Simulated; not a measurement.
# O4Bi2K2, r2SCAN with spin-orbit coupling: a self-consistent calculation at fixed positions

Program: an electronic-structure code (development build), plane waves with its own PAW datasets. The cell is strained, with displaced atoms. It was generated, and needn't be a real material.

## Input

Lengths are in Å, energies in eV and positions fractional. Keys for the starting density, mixing and convergence are left out.

```yaml
crystal:
  lattice:
    - [3.933504, 3.981044, 0.020618]
    - [4.108028, -4.153977, -0.026304]
    - [3.514521, -0.104602, -4.899698]
  atoms:
    - { symbol: O, position: [0.526512, 0.921492, 0.704867] }
    - { symbol: O, position: [0.095344, 0.477997, 0.762314] }
    - { symbol: O, position: [0.471734, 0.055647, 0.301366] }
    - { symbol: O, position: [0.900747, 0.538446, 0.214354] }
    - { symbol: Bi, position: [0.155448, 0.859999, 0.734975] }
    - { symbol: Bi, position: [0.839331, 0.141256, 0.251546] }
    - { symbol: K, position: [0.616537, 0.375535, 0.756776] }
    - { symbol: K, position: [0.400413, 0.647097, 0.236091] }
kpoints:
  mp_grid: { grid: [4, 4, 4], shift: [0.0, 0.0, 0.0] }
magnetization:
  noncollinear: true
  spin_orbit: true
scf:
  occupations: { method: fermi_dirac }
hamiltonian:
  pseudopotentials: { kind: paw_fr }
  xc: r2scan
basis:
  ecutwfc: 500
```

## Result

- Free energy: -30112.1431 eV per cell, -3764.0179 eV per atom (its zero depends on the PAW datasets)
- Energy extrapolated to zero smearing: -30112.1430 eV per cell
- Valence electrons: 72
- k-points at the start of the run: 36
- Spin: spinor wavefunctions, with every site's spin moment under 0.01 μB

Electrons near each atom are the smooth valence density's integral over a sphere (radii in Å: O 0.95, Bi 1.40, K 1.40). The spheres may overlap, only waves up to 11 Å⁻¹ are summed, and the values aren't ionic charges.

| Atom | Electrons |
|---|---|
| O 1 | 5.69 |
| O 2 | 5.59 |
| O 3 | 5.74 |
| O 4 | 5.57 |
| Bi 5 | 12.89 |
| Bi 6 | 12.88 |
| K 7 | 7.86 |
| K 8 | 7.88 |

Long-wave Fourier components of the smooth valence density, as the integral over the cell of the density times exp(-iG·r), in electrons:

| h k l | d, Å | Re | Im |
|---|---|---|---|
| 0 1 0 | 5.162 | 4.47 | 1.93 |
| 1 0 0 | 5.022 | -0.20 | 0.83 |
| 0 0 1 | 4.897 | -1.91 | 0.17 |
| 0 1 1 | 4.869 | -15.1 | -1.52 |
| 1 0 1 | 4.690 | 17.5 | 1.95 |
| 1 -1 0 | 4.064 | -21.5 | 0.02 |
| 1 1 1 | 3.997 | -0.50 | 0.31 |
| 1 1 0 | 3.265 | 9.34 | -1.52 |
| 1 -1 -1 | 3.146 | -12.9 | -0.02 |
| 1 -1 1 | 3.110 | 16.0 | 0.61 |
| 1 1 2 | 2.952 | -12.8 | 0.23 |
| 0 1 -1 | 2.933 | 1.62 | 0.67 |
| 1 0 -1 | 2.921 | -7.41 | 0.25 |
| 0 2 1 | 2.914 | -34.8 | -0.25 |

This state isn't known to be the ground state.
